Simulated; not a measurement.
# BiS4Cd, r2SCAN: a self-consistent calculation at fixed positions

Program: an electronic-structure code (development build), plane waves with its own PAW datasets. The cell is a known structure type with other elements put in, at an estimated volume, with no exact symmetry. It was generated, and needn't be a real material.

## Input

Lengths are in Å, energies in eV and positions fractional. Keys for the starting density, mixing and convergence are left out.

```yaml
crystal:
  lattice:
    - [-0.01935875, -0.06389471, 4.36444945]
    - [5.88164323, -5.89839562, 2.24126329]
    - [5.88109927, 5.8784919, -2.29258814]
  atoms:
    - { symbol: Bi, position: [0.105903, 0.014557, 0.996908] }
    - { symbol: S, position: [0.416637, 0.025461, 0.321298] }
    - { symbol: S, position: [0.563149, 0.275067, 0.996171] }
    - { symbol: S, position: [0.132649, 0.003818, 0.703227] }
    - { symbol: S, position: [0.830013, 0.710318, 0.028401] }
    - { symbol: Cd, position: [0.664127, 0.463261, 0.478297] }
kpoints:
  mp_grid: { grid: [5, 2, 2], shift: [0.0, 0.5, 0.0] }
magnetization:
  spin_polarized: false
scf:
  occupations: { method: fermi_dirac, width: 0.0663 }
  lower_state_search: "off"
hamiltonian:
  pseudopotentials: { kind: paw }
  xc: r2scan
basis:
  ecutwfc: 500
```

## Result

- Free energy: -24294.5889 eV per cell, -4049.0982 eV per atom (its zero depends on the PAW datasets)
- Energy extrapolated to zero smearing: -24294.4646 eV per cell
- Valence electrons: 59
- k-points at the start of the run: 10
- Spin: not polarised

Electrons near each atom are the smooth valence density's integral over a sphere (radii in Å: Bi 1.40, S 1.32, Cd 1.40). The spheres may overlap, only waves up to 11 Å⁻¹ are summed, and the values aren't ionic charges.

| Atom | Electrons |
|---|---|
| Bi 1 | 12.52 |
| S 2 | 4.86 |
| S 3 | 4.90 |
| S 4 | 4.95 |
| S 5 | 4.81 |
| Cd 6 | 18.44 |

Long-wave Fourier components of the smooth valence density, as its integral over the cell times exp(-iG·r), in electrons:

| h k l | d, Å | Re | Im |
|---|---|---|---|
| 0 1 0 | 8.313 | 3.74 | -6.58 |
| 0 0 1 | 8.284 | 1.75 | -2.81 |
| 0 1 1 | 5.881 | 23.4 | 6.15 |
| 0 1 -1 | 5.855 | 23.7 | 0.00 |
| 0 2 0 | 4.157 | 24.5 | 3.19 |
| 0 0 2 | 4.142 | 27.0 | 4.40 |
| 1 1 -1 | 4.128 | -4.61 | 4.97 |
| 1 0 -1 | 4.103 | 11.4 | -19.5 |
| 1 1 0 | 4.079 | 15.6 | -18.2 |
| 1 0 0 | 4.050 | -2.60 | 7.43 |
| 0 2 1 | 3.722 | -13.0 | -9.32 |
| 0 1 2 | 3.714 | -8.63 | -6.64 |
| 0 2 -1 | 3.708 | -12.6 | -7.60 |
| 0 1 -2 | 3.700 | -13.9 | -1.44 |

This state isn't known to be the ground state.
